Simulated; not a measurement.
# Cl8Tl2NiHg2, r2SCAN: a self-consistent calculation at fixed positions

Program: an electronic-structure code (development build), plane waves with its own PAW datasets. The cell is a known structure type with other elements put in, at an estimated volume. It was generated, and needn't be a real material.

## Input

Lengths are in Å, energies in eV and positions fractional. Keys for the starting density, mixing and convergence are left out.

```yaml
crystal:
  lattice:
    - [5.71344269, 3.38440169, 0.0]
    - [5.71344269, -3.38440169, 0.0]
    - [3.24595743, 0.0, -9.25863315]
  atoms:
    - { symbol: Cl, position: [0.9177, 0.9177, 0.695] }
    - { symbol: Cl, position: [0.0823, 0.0823, 0.305] }
    - { symbol: Tl, position: [0.3982, 0.3982, 0.8356] }
    - { symbol: Tl, position: [0.6018, 0.6018, 0.1644] }
    - { symbol: Ni, position: [0.0, 0.0, 0.0] }
    - { symbol: Cl, position: [0.3494, 0.3494, 0.494] }
    - { symbol: Cl, position: [0.6506, 0.6506, 0.506] }
    - { symbol: Hg, position: [0.134, 0.134, 0.5993] }
    - { symbol: Hg, position: [0.866, 0.866, 0.4007] }
    - { symbol: Cl, position: [0.8965, 0.3759, 0.8711] }
    - { symbol: Cl, position: [0.6241, 0.1035, 0.1289] }
    - { symbol: Cl, position: [0.1035, 0.6241, 0.1289] }
    - { symbol: Cl, position: [0.3759, 0.8965, 0.8711] }
kpoints:
  mp_grid: { grid: [3, 3, 2], shift: [0.5, 0.5, 0.5] }
magnetization:
  spin_polarized: false
scf:
  occupations: { method: fermi_dirac, width: 0.0336 }
  lower_state_search: "off"
hamiltonian:
  pseudopotentials: { kind: paw }
  xc: r2scan
basis:
  ecutwfc: 500
```

## Result

- Free energy: -65098.1027 eV per cell, -5007.5464 eV per atom (its zero depends on the PAW datasets)
- Energy extrapolated to zero smearing: -65098.1027 eV per cell
- Valence electrons: 140
- k-points at the start of the run: 6
- Spin: not polarised

Electrons near each atom are the smooth valence density's integral over a sphere (radii in Å: Cl 1.28, Tl 1.40, Ni 1.38, Hg 1.40). The spheres may overlap, only waves up to 11 Å⁻¹ are summed, and the values aren't ionic charges.

| Atom | Electrons |
|---|---|
| Cl 1 | 6.21 |
| Cl 2 | 6.21 |
| Tl 3 | 11.09 |
| Tl 4 | 11.09 |
| Ni 5 | 17.41 |
| Cl 6 | 6.21 |
| Cl 7 | 6.21 |
| Hg 8 | 18.54 |
| Hg 9 | 18.54 |
| Cl 10 | 6.19 |
| Cl 11 | 6.19 |
| Cl 12 | 6.19 |
| Cl 13 | 6.19 |

Long-wave Fourier components of the smooth valence density, as its integral over the cell times exp(-iG·r), in electrons:

| h k l | d, Å | Re | Im |
|---|---|---|---|
| 0 0 1 | 9.259 | -0.38 | 0.00 |
| 0 1 0 | 5.733 | 26.6 | 0.00 |
| 1 0 0 | 5.733 | 26.6 | 0.00 |
| 1 1 1 | 5.521 | 32.2 | 0.00 |
| 1 1 0 | 5.392 | 17.3 | 0.00 |
| 0 1 1 | 5.310 | 13.9 | 0.00 |
| 1 0 1 | 5.310 | 13.9 | 0.00 |
| 0 0 2 | 4.629 | 18.1 | 0.00 |
| 0 1 -1 | 4.530 | -24.9 | 0.00 |
| 1 0 -1 | 4.530 | -24.9 | 0.00 |
| 1 1 2 | 4.282 | -15.2 | 0.00 |
| 1 1 -1 | 4.106 | 10.8 | 0.00 |
| 0 1 2 | 3.958 | 8.75 | 0.00 |
| 1 0 2 | 3.958 | 8.75 | 0.00 |

This state isn't known to be the ground state.
